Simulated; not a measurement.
# SrSi4, PBE: a self-consistent calculation at fixed positions

Program: an electronic-structure code (development build), plane waves with its own PAW datasets. The cell is a known structure type with other elements put in, at an estimated volume. It was generated, and needn't be a real material.

## Input

Lengths are in Å, energies in eV and positions fractional. Keys for the starting density, mixing and convergence are left out.

```yaml
crystal:
  lattice:
    - [0.0, 4.263292, 0.0]
    - [4.263292, 0.0, 0.0]
    - [2.131646, 2.131646, -5.16108]
  atoms:
    - { symbol: Sr, position: [0.0, 0.0, 0.0] }
    - { symbol: Si, position: [0.38, 0.38, 0.24] }
    - { symbol: Si, position: [0.62, 0.62, 0.76] }
    - { symbol: Si, position: [0.75, 0.25, 0.5] }
    - { symbol: Si, position: [0.25, 0.75, 0.5] }
kpoints:
  mp_grid: { grid: [5, 5, 4], shift: [0.5, 0.5, 0.5] }
magnetization:
  spin_polarized: false
scf:
  occupations: { method: gaussian, width: 0.2848 }
  lower_state_search: "off"
hamiltonian:
  pseudopotentials: { kind: paw }
  xc: pbe
basis:
  ecutwfc: 420
```

## Result

- Free energy: -6087.4040 eV per cell, -1217.4808 eV per atom (its zero depends on the PAW datasets)
- Energy extrapolated to zero smearing: -6087.3601 eV per cell
- Valence electrons: 26
- k-points at the start of the run: 30
- Spin: not polarised

Electrons near each atom are the smooth valence density's integral over a sphere (radii in Å: Sr 1.40, Si 1.40). The spheres may overlap, only waves up to 11 Å⁻¹ are summed, and the values aren't ionic charges.

| Atom | Electrons |
|---|---|
| Sr 1 | 8.13 |
| Si 2 | 3.48 |
| Si 3 | 3.48 |
| Si 4 | 3.35 |
| Si 5 | 3.35 |

Long-wave Fourier components of the smooth valence density, as its integral over the cell times exp(-iG·r), in electrons:

| h k l | d, Å | Re | Im |
|---|---|---|---|
| 0 0 1 | 5.161 | 2.43 | 0.00 |
| 0 1 0 | 3.940 | 3.28 | 0.00 |
| 0 1 1 | 3.940 | 3.27 | 0.00 |
| 1 0 0 | 3.940 | 3.28 | 0.00 |
| 1 0 1 | 3.940 | 3.27 | 0.00 |
| 1 1 1 | 3.015 | 4.64 | 0.00 |
| 1 -1 0 | 3.015 | 4.63 | 0.00 |
| 0 1 2 | 2.678 | 4.91 | 0.00 |
| 0 1 -1 | 2.678 | 4.91 | 0.00 |
| 1 0 2 | 2.678 | 4.91 | 0.00 |
| 1 0 -1 | 2.678 | 4.91 | 0.00 |
| 1 1 0 | 2.603 | 5.11 | 0.00 |
| 1 1 2 | 2.603 | 5.11 | 0.00 |
| 1 -1 1 | 2.603 | 5.11 | 0.00 |

This state isn't known to be the ground state.
